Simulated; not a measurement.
# AuCs2Br6, PBE: a self-consistent calculation at fixed positions

Program: an electronic-structure code (development build), plane waves with its own PAW datasets. The cell is a known structure type with other elements put in, then strained and with its atoms displaced. It was generated, and needn't be a real material.

## Input

Lengths are in Å, energies in eV and positions fractional. Keys for the starting density, mixing and convergence are left out.

```yaml
crystal:
  lattice:
    - [-0.073038, 4.904162, 4.972323]
    - [4.873524, -0.047815, 4.947099]
    - [4.969321, 4.974736, -0.143612]
  atoms:
    - { symbol: Au, position: [0.992325, 0.00999, 0.980574] }
    - { symbol: Cs, position: [0.227682, 0.293708, 0.235005] }
    - { symbol: Cs, position: [0.7388, 0.731799, 0.765696] }
    - { symbol: Br, position: [0.805597, 0.222494, 0.254467] }
    - { symbol: Br, position: [0.268687, 0.732557, 0.256561] }
    - { symbol: Br, position: [0.235553, 0.756497, 0.729814] }
    - { symbol: Br, position: [0.79424, 0.189833, 0.784243] }
    - { symbol: Br, position: [0.266497, 0.225293, 0.744355] }
    - { symbol: Br, position: [0.773611, 0.76518, 0.220079] }
kpoints:
  mp_grid: { grid: [3, 3, 3], shift: [0.0, 0.0, 0.0] }
magnetization:
  spin_polarized: false
scf:
  occupations: { method: fermi_dirac }
  lower_state_search: "off"
hamiltonian:
  pseudopotentials: { kind: paw }
  xc: pbe
basis:
  ecutwfc: 420
```

## Result

- Free energy: -41192.2941 eV per cell, -4576.9216 eV per atom (its zero depends on the PAW datasets)
- Energy extrapolated to zero smearing: -41192.2564 eV per cell
- Valence electrons: 79
- k-points at the start of the run: 14
- Spin: not polarised

Electrons near each atom are the smooth valence density's integral over a sphere (radii in Å: Au 1.40, Cs 1.40, Br 1.40). The spheres may overlap, only waves up to 11 Å⁻¹ are summed, and the values aren't ionic charges.

| Atom | Electrons |
|---|---|
| Au 1 | 18.65 |
| Cs 2 | 6.74 |
| Cs 3 | 6.73 |
| Br 4 | 6.17 |
| Br 5 | 6.07 |
| Br 6 | 6.13 |
| Br 7 | 7.10 |
| Br 8 | 6.14 |
| Br 9 | 6.24 |

Long-wave Fourier components of the smooth valence density, as its integral over the cell times exp(-iG·r), in electrons:

| h k l | d, Å | Re | Im |
|---|---|---|---|
| 0 0 1 | 5.873 | 18.5 | 1.84 |
| 1 0 0 | 5.764 | 20.2 | 0.20 |
| 0 1 0 | 5.726 | 17.7 | -0.29 |
| 1 1 1 | 5.654 | 16.0 | 1.66 |
| 1 1 0 | 5.028 | 14.3 | 0.28 |
| 1 0 1 | 4.962 | 14.1 | 3.75 |
| 0 1 1 | 4.956 | 13.9 | 3.29 |
| 1 0 -1 | 3.591 | 14.0 | 2.47 |
| 0 1 -1 | 3.574 | 13.8 | -4.98 |
| 1 1 2 | 3.514 | 13.4 | 5.37 |
| 1 -1 0 | 3.500 | 14.2 | 6.15 |
| 2 1 1 | 3.491 | 12.9 | 4.89 |
| 1 2 1 | 3.472 | 13.1 | 0.61 |
| 1 1 -1 | 3.075 | 9.85 | -1.24 |

This state isn't known to be the ground state.
